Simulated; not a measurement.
# O2Gd2S, PBE: a self-consistent calculation at fixed positions

Program: an electronic-structure code (development build), plane waves with its own PAW datasets. The cell is strained, with displaced atoms. It was generated, and needn't be a real material.

## Input

Lengths are in Å, energies in eV and positions fractional. Keys for the starting density, mixing and convergence are left out.

```yaml
crystal:
  lattice:
    - [1.943851, 3.406786, 0.007005]
    - [-1.984832, 3.430446, -0.005389]
    - [0.021447, 0.001614, 6.700756]
  atoms:
    - { symbol: O, position: [0.306259, 0.361948, 0.415945] }
    - { symbol: O, position: [0.722659, 0.637827, 0.652287] }
    - { symbol: Gd, position: [0.64124, 0.661375, 0.253653] }
    - { symbol: Gd, position: [0.336906, 0.345324, 0.737308] }
    - { symbol: S, position: [0.079871, 0.911284, 0.958987] }
kpoints:
  mp_grid: { grid: [5, 5, 3], shift: [0.0, 0.0, 0.0] }
magnetization:
  spin_polarized: false
scf:
  occupations: { method: fermi_dirac }
  lower_state_search: "off"
hamiltonian:
  pseudopotentials: { kind: paw }
  xc: pbe
basis:
  ecutwfc: 420
```

## Result

- Free energy: -20695.1149 eV per cell, -4139.0230 eV per atom (its zero depends on the PAW datasets)
- Energy extrapolated to zero smearing: -20694.3457 eV per cell
- Valence electrons: 54
- k-points at the start of the run: 38
- Spin: not polarised

Electrons near each atom are the smooth valence density's integral over a sphere (radii in Å: O 0.95, Gd 1.40, S 1.32). The spheres may overlap, only waves up to 11 Å⁻¹ are summed, and the values aren't ionic charges.

| Atom | Electrons |
|---|---|
| O 1 | 5.61 |
| O 2 | 5.60 |
| Gd 3 | 15.72 |
| Gd 4 | 16.08 |
| S 5 | 5.49 |

Long-wave Fourier components of the smooth valence density, as the integral over the cell of the density times exp(-iG·r), in electrons:

| h k l | d, Å | Re | Im |
|---|---|---|---|
| 0 0 1 | 6.701 | -4.90 | 3.14 |
| 0 1 0 | 3.424 | -16.3 | 2.03 |
| 1 1 0 | 3.418 | -10.9 | 0.30 |
| 1 0 0 | 3.389 | -13.0 | -2.27 |
| 0 0 2 | 3.350 | -19.2 | -0.06 |
| 0 1 -1 | 3.055 | -5.71 | 3.65 |
| 1 1 1 | 3.046 | -8.14 | -3.30 |
| 1 1 -1 | 3.044 | 21.6 | -0.33 |
| 0 1 1 | 3.042 | 20.0 | 2.26 |
| 1 0 1 | 3.031 | 16.5 | 2.31 |
| 1 0 -1 | 3.017 | -6.99 | -1.65 |
| 0 1 -2 | 2.401 | 6.63 | -3.28 |
| 1 1 2 | 2.393 | 3.38 | 4.92 |
| 1 1 -2 | 2.392 | 11.6 | 1.23 |

This state isn't known to be the ground state. Spin polarisation was switched off, and a magnetic state may lie much lower.
